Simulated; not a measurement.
# ClBi2O4Si, r2SCAN: a self-consistent calculation at fixed positions

Program: an electronic-structure code (development build), plane waves with its own PAW datasets. The cell is a known structure type with other elements put in, at an estimated volume. It was generated, and needn't be a real material.

## Input

Lengths are in Å, energies in eV and positions fractional. Keys for the starting density, mixing and convergence are left out.

```yaml
crystal:
  lattice:
    - [3.800286, 0.0, 0.0]
    - [0.0, 3.800286, 0.0]
    - [0.0, 0.0, 8.791854]
  atoms:
    - { symbol: Cl, position: [0.0, 0.0, 0.5] }
    - { symbol: Bi, position: [0.5, 0.5, 0.7197] }
    - { symbol: Bi, position: [0.5, 0.5, 0.2803] }
    - { symbol: O, position: [0.5, 0.0, 0.849] }
    - { symbol: O, position: [0.0, 0.5, 0.849] }
    - { symbol: O, position: [0.5, 0.0, 0.151] }
    - { symbol: O, position: [0.0, 0.5, 0.151] }
    - { symbol: Si, position: [0.0, 0.0, 0.0] }
kpoints:
  mp_grid: { grid: [5, 5, 2], shift: [0.5, 0.5, 0.5] }
magnetization:
  spin_polarized: false
scf:
  occupations: { method: fermi_dirac, width: 0.128 }
  lower_state_search: "off"
hamiltonian:
  pseudopotentials: { kind: paw }
  xc: r2scan
basis:
  ecutwfc: 500
```

## Result

- Free energy: -28817.1540 eV per cell, -3602.1442 eV per atom (its zero depends on the PAW datasets)
- Energy extrapolated to zero smearing: -28817.0874 eV per cell
- Valence electrons: 65
- k-points at the start of the run: 6
- Spin: not polarised

Electrons near each atom are the smooth valence density's integral over a sphere (radii in Å: Cl 1.28, Bi 1.40, O 0.95, Si 1.40). The spheres may overlap, only waves up to 11 Å⁻¹ are summed, and the values aren't ionic charges.

| Atom | Electrons |
|---|---|
| Cl 1 | 6.22 |
| Bi 2 | 12.75 |
| Bi 3 | 12.75 |
| O 4 | 5.66 |
| O 5 | 5.66 |
| O 6 | 5.66 |
| O 7 | 5.66 |
| Si 8 | 2.72 |

Long-wave Fourier components of the smooth valence density, as its integral over the cell times exp(-iG·r), in electrons:

| h k l | d, Å | Re | Im |
|---|---|---|---|
| 0 0 1 | 8.792 | 5.30 | 0.00 |
| 0 0 2 | 4.396 | -19.3 | 0.00 |
| 0 1 0 | 3.800 | -13.0 | 0.00 |
| 1 0 0 | 3.800 | -13.0 | 0.00 |
| 0 1 1 | 3.488 | 0.60 | 0.00 |
| 0 1 -1 | 3.488 | 0.60 | 0.00 |
| 1 0 1 | 3.488 | 0.60 | 0.00 |
| 1 0 -1 | 3.488 | 0.60 | 0.00 |
| 0 0 3 | 2.931 | -11.2 | 0.00 |
| 0 1 2 | 2.875 | 17.9 | 0.00 |
| 0 1 -2 | 2.875 | 17.9 | 0.00 |
| 1 0 2 | 2.875 | 17.9 | 0.00 |
| 1 0 -2 | 2.875 | 17.9 | 0.00 |
| 1 1 0 | 2.687 | 0.78 | 0.00 |

This state isn't known to be the ground state.
